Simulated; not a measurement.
# O8ZnAg5Ge2, r2SCAN: a self-consistent calculation at fixed positions

Program: an electronic-structure code (development build), plane waves with its own PAW datasets. The cell is a crystal's, with a point defect. It was generated, and needn't be a real material.

## Input

Lengths are in Å, energies in eV and positions fractional. Keys for the starting density, mixing and convergence are left out.

```yaml
crystal:
  lattice:
    - [6.90501, -0.041037, 0.285814]
    - [-0.032304, 5.577798, 0.014554]
    - [0.243482, 0.014134, 5.698947]
  atoms:
    - { symbol: O, position: [0.264355, 0.770219, 0.346312] }
    - { symbol: O, position: [0.765843, 0.234482, 0.817717] }
    - { symbol: Zn, position: [0.014863, 0.194708, 0.004379] }
    - { symbol: Ag, position: [0.509797, 0.809053, 0.508022] }
    - { symbol: O, position: [0.736334, 0.650898, 0.438327] }
    - { symbol: O, position: [0.232257, 0.340087, 0.916639] }
    - { symbol: O, position: [0.530901, 0.109157, 0.388942] }
    - { symbol: O, position: [0.038638, 0.879265, 0.869243] }
    - { symbol: Ag, position: [0.739624, 0.689134, 0.993816] }
    - { symbol: Ag, position: [0.232068, 0.315879, 0.507376] }
    - { symbol: Ge, position: [0.256739, 0.692361, 0.000279] }
    - { symbol: Ge, position: [0.756525, 0.322689, 0.508252] }
    - { symbol: O, position: [0.930301, 0.161444, 0.320059] }
    - { symbol: O, position: [0.422291, 0.831026, 0.82785] }
    - { symbol: Ag, position: [0.502608, 0.206945, 0.008595] }
    - { symbol: Ag, position: [0.001064, 0.809392, 0.507497] }
kpoints:
  mp_grid: { grid: [3, 3, 3], shift: [0.5, 0.0, 0.0] }
magnetization:
  spin_polarized: false
scf:
  occupations: { method: methfessel_paxton, width: 0.2728 }
  lower_state_search: "off"
hamiltonian:
  pseudopotentials: { kind: paw }
  xc: r2scan
total_charge: 1
basis:
  ecutwfc: 500
```

## Result

- Free energy: -54495.5356 eV per cell, -3405.9710 eV per atom (its zero depends on the PAW datasets)
- Energy extrapolated to zero smearing: -54495.5201 eV per cell
- Valence electrons: 182
- k-points at the start of the run: 14
- Spin: not polarised

Electrons near each atom are the smooth valence density's integral over a sphere (radii in Å: O 0.95, Zn 1.40, Ag 1.40, Ge 1.40). The spheres may overlap, only waves up to 11 Å⁻¹ are summed, and the values aren't ionic charges.

| Atom | Electrons |
|---|---|
| O 1 | 5.63 |
| O 2 | 5.67 |
| Zn 3 | 12.38 |
| Ag 4 | 19.25 |
| O 5 | 5.76 |
| O 6 | 5.71 |
| O 7 | 5.67 |
| O 8 | 5.63 |
| Ag 9 | 17.77 |
| Ag 10 | 17.81 |
| Ge 11 | 13.87 |
| Ge 12 | 13.73 |
| O 13 | 5.72 |
| O 14 | 5.89 |
| Ag 15 | 18.12 |
| Ag 16 | 18.25 |

Long-wave Fourier components of the smooth valence density, as its integral over the cell times exp(-iG·r), in electrons:

| h k l | d, Å | Re | Im |
|---|---|---|---|
| 1 0 0 | 6.886 | -5.23 | -0.25 |
| 0 0 1 | 5.684 | -7.32 | 4.04 |
| 0 1 0 | 5.577 | 6.66 | 5.80 |
| 1 0 1 | 4.576 | -4.17 | -0.52 |
| 1 -1 0 | 4.360 | 0.73 | -0.25 |
| 1 1 0 | 4.309 | -2.96 | -1.81 |
| 1 0 -1 | 4.213 | -5.51 | -1.70 |
| 0 1 1 | 3.993 | -4.20 | -8.13 |
| 0 1 -1 | 3.969 | -0.61 | -6.32 |
| 1 -1 1 | 3.544 | 3.07 | -3.86 |
| 1 1 1 | 3.532 | 3.56 | 5.66 |
| 2 0 0 | 3.443 | -1.83 | -3.59 |
| 1 -1 -1 | 3.381 | 3.69 | -5.98 |
| 1 1 -1 | 3.343 | 2.97 | 4.60 |

This state isn't known to be the ground state.
